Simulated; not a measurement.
# Si2Fe2Na, BLYP: a self-consistent calculation at fixed positions

Program: an electronic-structure code (development build), plane waves with its own PAW datasets. The cell is a known structure type with other elements put in, then strained and with its atoms displaced. It was generated, and needn't be a real material.

## Input

Lengths are in Å, energies in eV and positions fractional. Keys for the starting density, mixing and convergence are left out.

```yaml
crystal:
  lattice:
    - [-0.018183, 3.865863, 0.050435]
    - [3.821575, -0.018183, 0.05739]
    - [1.829767, 1.860628, -4.703743]
  atoms:
    - { symbol: Si, position: [0.372004, 0.38596, 0.251594] }
    - { symbol: Si, position: [0.612463, 0.61646, 0.761713] }
    - { symbol: Fe, position: [0.767438, 0.255618, 0.481434] }
    - { symbol: Fe, position: [0.251065, 0.754622, 0.499416] }
    - { symbol: Na, position: [0.006478, 0.999818, 0.998] }
kpoints:
  mp_grid: { grid: [5, 5, 4], shift: [0.5, 0.5, 0.5] }
magnetization:
  spin_polarized: false
scf:
  occupations: { method: fermi_dirac, width: 0.0329 }
  lower_state_search: "off"
hamiltonian:
  pseudopotentials: { kind: paw }
  xc: blyp
basis:
  ecutwfc: 420
```

## Result

- Free energy: -11744.7015 eV per cell, -2348.9403 eV per atom (its zero depends on the PAW datasets)
- Energy extrapolated to zero smearing: -11744.6914 eV per cell
- Valence electrons: 49
- k-points at the start of the run: 50
- Spin: not polarised

Electrons near each atom are the smooth valence density's integral over a sphere (radii in Å: Si 1.40, Fe 1.40, Na 1.40). The spheres may overlap, only waves up to 11 Å⁻¹ are summed, and the values aren't ionic charges.

| Atom | Electrons |
|---|---|
| Si 1 | 4.10 |
| Si 2 | 3.85 |
| Fe 3 | 16.19 |
| Fe 4 | 16.20 |
| Na 5 | 8.50 |

Long-wave Fourier components of the smooth valence density, as its integral over the cell times exp(-iG·r), in electrons:

| h k l | d, Å | Re | Im |
|---|---|---|---|
| 0 0 1 | 4.755 | -19.8 | -1.59 |
| 1 0 0 | 3.614 | 5.97 | -0.50 |
| 0 1 0 | 3.583 | 4.53 | 0.02 |
| 1 0 1 | 3.548 | 4.91 | -0.21 |
| 0 1 1 | 3.508 | 3.55 | 0.18 |
| 1 -1 0 | 2.731 | -13.6 | 0.41 |
| 1 1 1 | 2.703 | -13.6 | 0.48 |
| 1 0 -1 | 2.483 | 4.72 | 0.00 |
| 0 1 -1 | 2.477 | 8.05 | -0.17 |
| 1 0 2 | 2.420 | 5.52 | -0.17 |
| 0 1 2 | 2.404 | 8.85 | 0.29 |
| 1 1 0 | 2.392 | 25.6 | -2.00 |
| 0 0 2 | 2.377 | 24.3 | 2.56 |
| 1 -1 1 | 2.371 | 25.5 | 0.48 |

This state isn't known to be the ground state.
